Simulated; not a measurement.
# ErS2Rb, PBEsol: a self-consistent calculation at fixed positions

Program: an electronic-structure code (development build), plane waves with its own PAW datasets. The cell is a slab in vacuum. It was generated, and needn't be a real material.

## Input

Lengths are in Å, energies in eV and positions fractional. Keys for the starting density, mixing and convergence are left out.

```yaml
crystal:
  lattice:
    - [4.005857, 0.0, 0.0]
    - [0.000675, -7.84326, 0.0]
    - [0.0, 0.0, 12.75021]
  atoms:
    - { symbol: Er, position: [0.535216, 0.491021, 0.045809] }
    - { symbol: S, position: [0.98694, 0.609795, 0.165203] }
    - { symbol: S, position: [0.388481, 0.236403, 0.197388] }
    - { symbol: Rb, position: [0.820608, 0.982314, 0.070669] }
kpoints:
  mp_grid: { grid: [5, 3, 1], shift: [0.0, 0.5, 0.0] }
magnetization:
  spin_polarized: false
scf:
  occupations: { method: fermi_dirac }
  lower_state_search: "off"
hamiltonian:
  pseudopotentials: { kind: paw }
  xc: pbesol
basis:
  ecutwfc: 420
```

## Result

- Free energy: -16960.8050 eV per cell, -4240.2013 eV per atom (its zero depends on the PAW datasets)
- Energy extrapolated to zero smearing: -16960.4836 eV per cell
- Valence electrons: 43
- k-points at the start of the run: 8
- Spin: not polarised

Electrons near each atom are the smooth valence density's integral over a sphere (radii in Å: Er 1.40, S 1.32, Rb 1.40). The spheres may overlap, only waves up to 11 Å⁻¹ are summed, and the values aren't ionic charges.

| Atom | Electrons |
|---|---|
| Er 1 | 20.00 |
| S 2 | 5.18 |
| S 3 | 5.01 |
| Rb 4 | 7.47 |

Long-wave Fourier components of the smooth valence density, as the integral over the cell of the density times exp(-iG·r), in electrons:

| h k l | d, Å | Re | Im |
|---|---|---|---|
| 0 0 1 | 12.750 | 32.7 | -20.5 |
| 0 1 0 | 7.843 | -16.3 | -2.28 |
| 0 1 1 | 6.681 | -16.2 | 5.23 |
| 0 1 -1 | 6.681 | -12.1 | -5.86 |
| 0 0 2 | 6.375 | 14.4 | -24.2 |
| 0 1 2 | 4.947 | -10.2 | 9.68 |
| 0 1 -2 | 4.947 | -9.61 | -6.11 |
| 0 0 3 | 4.250 | 5.26 | -17.2 |
| 1 0 0 | 4.006 | -13.1 | 6.55 |
| 0 2 0 | 3.922 | 18.9 | -1.38 |
| 1 0 1 | 3.822 | -11.2 | 10.4 |
| 1 0 -1 | 3.822 | -13.5 | 4.08 |
| 0 2 1 | 3.748 | 16.8 | -3.38 |
| 0 2 -1 | 3.748 | 22.1 | 4.77 |

This state isn't known to be the ground state. Spin polarisation was switched off, and a magnetic state may lie much lower.
